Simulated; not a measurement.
# ErO6Sr6, a composed functional: a self-consistent calculation at fixed positions

Program: an electronic-structure code (development build), plane waves with its own PAW datasets. The system is an isolated atom, molecule or cluster in a periodic box.

## Input

Lengths are in Å, energies in eV and positions fractional. Keys for the starting density, mixing and convergence are left out.

```yaml
crystal:
  lattice:
    - [12.537284, 0.0, 0.0]
    - [0.0, 12.537284, 0.0]
    - [0.0, 0.0, 12.537284]
  atoms:
    - { symbol: Er, position: [0.5, 0.5, 0.5] }
    - { symbol: O, position: [0.657232166, 0.5, 0.5] }
    - { symbol: O, position: [0.5, 0.5, 0.342767834] }
    - { symbol: O, position: [0.342767834, 0.5, 0.5] }
    - { symbol: O, position: [0.5, 0.342767834, 0.5] }
    - { symbol: O, position: [0.5, 0.5, 0.657232166] }
    - { symbol: O, position: [0.5, 0.657232166, 0.5] }
    - { symbol: Sr, position: [0.657232166, 0.657232166, 0.657232166] }
    - { symbol: Sr, position: [0.342767834, 0.657232166, 0.342767834] }
    - { symbol: Sr, position: [0.342767834, 0.657232166, 0.657232166] }
    - { symbol: Sr, position: [0.657232166, 0.342767834, 0.342767834] }
    - { symbol: Sr, position: [0.342767834, 0.342767834, 0.342767834] }
    - { symbol: Sr, position: [0.657232166, 0.342767834, 0.657232166] }
kpoints:
  mp_grid: { grid: [1, 1, 1], shift: [0.0, 0.0, 0.0] }
magnetization:
  spin_polarized: false
scf:
  occupations: { method: fermi_dirac }
hamiltonian:
  pseudopotentials: { kind: paw }
  xc: { exchange: r2scan, correlation: pbe }
basis:
  ecutwfc: 500
```

## Result

- Free energy: -36833.6166 eV per cell, -2833.3551 eV per atom (its zero depends on the PAW datasets)
- Energy extrapolated to zero smearing: -36833.5271 eV per cell
- Valence electrons: 118
- k-points at the start of the run: 1 (the crystal's symmetry wasn't imposed)
- Spin: not polarised

Electrons near each atom are the smooth valence density's integral over a sphere (radii in Å: Er 1.40, O 0.95, Sr 1.40). The spheres may overlap, only waves up to 11 Å⁻¹ are summed, and the values aren't ionic charges.

| Atom | Electrons |
|---|---|
| Er 1 | 21.46 |
| O 2 | 5.64 |
| O 3 | 5.64 |
| O 4 | 5.64 |
| O 5 | 5.64 |
| O 6 | 5.64 |
| O 7 | 5.64 |
| Sr 8 | 7.91 |
| Sr 9 | 7.91 |
| Sr 10 | 7.91 |
| Sr 11 | 7.91 |
| Sr 12 | 7.91 |
| Sr 13 | 7.91 |

Long-wave Fourier components of the smooth valence density, as its integral over the cell times exp(-iG·r), in electrons:

| h k l | d, Å | Re | Im |
|---|---|---|---|
| 0 0 1 | 12.537 | -82.9 | 0.00 |
| 0 1 0 | 12.537 | -82.9 | 0.00 |
| 1 0 0 | 12.537 | -83.0 | 0.00 |
| 0 1 1 | 8.865 | 49.8 | 0.00 |
| 0 1 -1 | 8.865 | 73.9 | 0.00 |
| 1 0 1 | 8.865 | 49.8 | 0.00 |
| 1 0 -1 | 8.865 | 73.8 | 0.00 |
| 1 1 0 | 8.865 | 73.8 | 0.00 |
| 1 -1 0 | 8.865 | 49.8 | 0.00 |
| 1 1 1 | 7.238 | -41.4 | 0.00 |
| 1 1 -1 | 7.238 | -67.5 | 0.00 |
| 1 -1 1 | 7.238 | -41.4 | 0.00 |
| 1 -1 -1 | 7.238 | -41.4 | 0.00 |
| 0 0 2 | 6.269 | 20.7 | 0.00 |

This state isn't known to be the ground state.
